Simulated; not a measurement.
# P2Sr3O8, r2SCAN: a self-consistent calculation at fixed positions

Program: an electronic-structure code (development build), plane waves with its own PAW datasets. The cell is a slab in vacuum. It was generated, and needn't be a real material.

## Input

Lengths are in Å, energies in eV and positions fractional. Keys for the starting density, mixing and convergence are left out.

```yaml
crystal:
  lattice:
    - [5.521204, 0.0, 0.0]
    - [-2.768732, -6.985483, 0.0]
    - [0.0, 0.0, 20.82074607]
  atoms:
    - { symbol: P, position: [0.378164, 0.219415, 0.40824666] }
    - { symbol: P, position: [0.216387, 0.92276, 0.59175334] }
    - { symbol: Sr, position: [0.785156, 0.0695, 0.49762313] }
    - { symbol: Sr, position: [0.082999, 0.639189, 0.4576112] }
    - { symbol: Sr, position: [0.504016, 0.485627, 0.5474141] }
    - { symbol: O, position: [0.231256, 0.028828, 0.42652545] }
    - { symbol: O, position: [0.301552, 0.147503, 0.57592317] }
    - { symbol: O, position: [0.207199, 0.330996, 0.43991506] }
    - { symbol: O, position: [0.976288, 0.412849, 0.55531376] }
    - { symbol: O, position: [0.640987, 0.328784, 0.43706147] }
    - { symbol: O, position: [0.435549, 0.853766, 0.55937557] }
    - { symbol: O, position: [0.923455, 0.811796, 0.5555424] }
    - { symbol: O, position: [0.61166, 0.720831, 0.44991938] }
kpoints:
  mp_grid: { grid: [4, 3, 1], shift: [0.5, 0.5, 0.0] }
magnetization:
  spin_polarized: false
scf:
  occupations: { method: fermi_dirac }
  lower_state_search: "off"
hamiltonian:
  pseudopotentials: { kind: paw }
  xc: r2scan
efield:
  axis: 3
  dipole_correction: true
basis:
  ecutwfc: 500
```

## Result

- Free energy: -16737.7815 eV per cell, -1287.5217 eV per atom (its zero depends on the PAW datasets)
- Energy extrapolated to zero smearing: -16737.6385 eV per cell
- Valence electrons: 88
- k-points at the start of the run: 6
- Spin: not polarised

Electrons near each atom are the smooth valence density's integral over a sphere (radii in Å: P 1.39, Sr 1.40, O 0.95). The spheres may overlap, only waves up to 11 Å⁻¹ are summed, and the values aren't ionic charges.

| Atom | Electrons |
|---|---|
| P 1 | 8.78 |
| P 2 | 6.75 |
| Sr 3 | 8.00 |
| Sr 4 | 7.96 |
| Sr 5 | 7.98 |
| O 6 | 5.98 |
| O 7 | 5.77 |
| O 8 | 5.79 |
| O 9 | 5.45 |
| O 10 | 5.89 |
| O 11 | 5.77 |
| O 12 | 5.69 |
| O 13 | 5.45 |

Long-wave Fourier components of the smooth valence density, as its integral over the cell times exp(-iG·r), in electrons:

| h k l | d, Å | Re | Im |
|---|---|---|---|
| 0 0 1 | 20.821 | -81.0 | 0.17 |
| 0 0 2 | 10.410 | 62.0 | -0.23 |
| 0 1 0 | 6.986 | 1.39 | -3.11 |
| 0 0 3 | 6.940 | -36.3 | 0.14 |
| 0 1 1 | 6.623 | -4.61 | 4.46 |
| 0 1 -1 | 6.623 | 3.34 | 0.14 |
| 0 1 2 | 5.801 | 5.37 | -3.82 |
| 0 1 -2 | 5.801 | -7.73 | 3.38 |
| 0 0 4 | 5.205 | 10.1 | 0.08 |
| 1 -1 0 | 5.137 | 4.97 | -8.07 |
| 1 0 0 | 5.133 | -2.97 | -8.63 |
| 1 -1 1 | 4.987 | -4.50 | 5.00 |
| 1 -1 -1 | 4.987 | -4.00 | 7.11 |
| 1 0 1 | 4.984 | 2.42 | 7.35 |

This state isn't known to be the ground state.
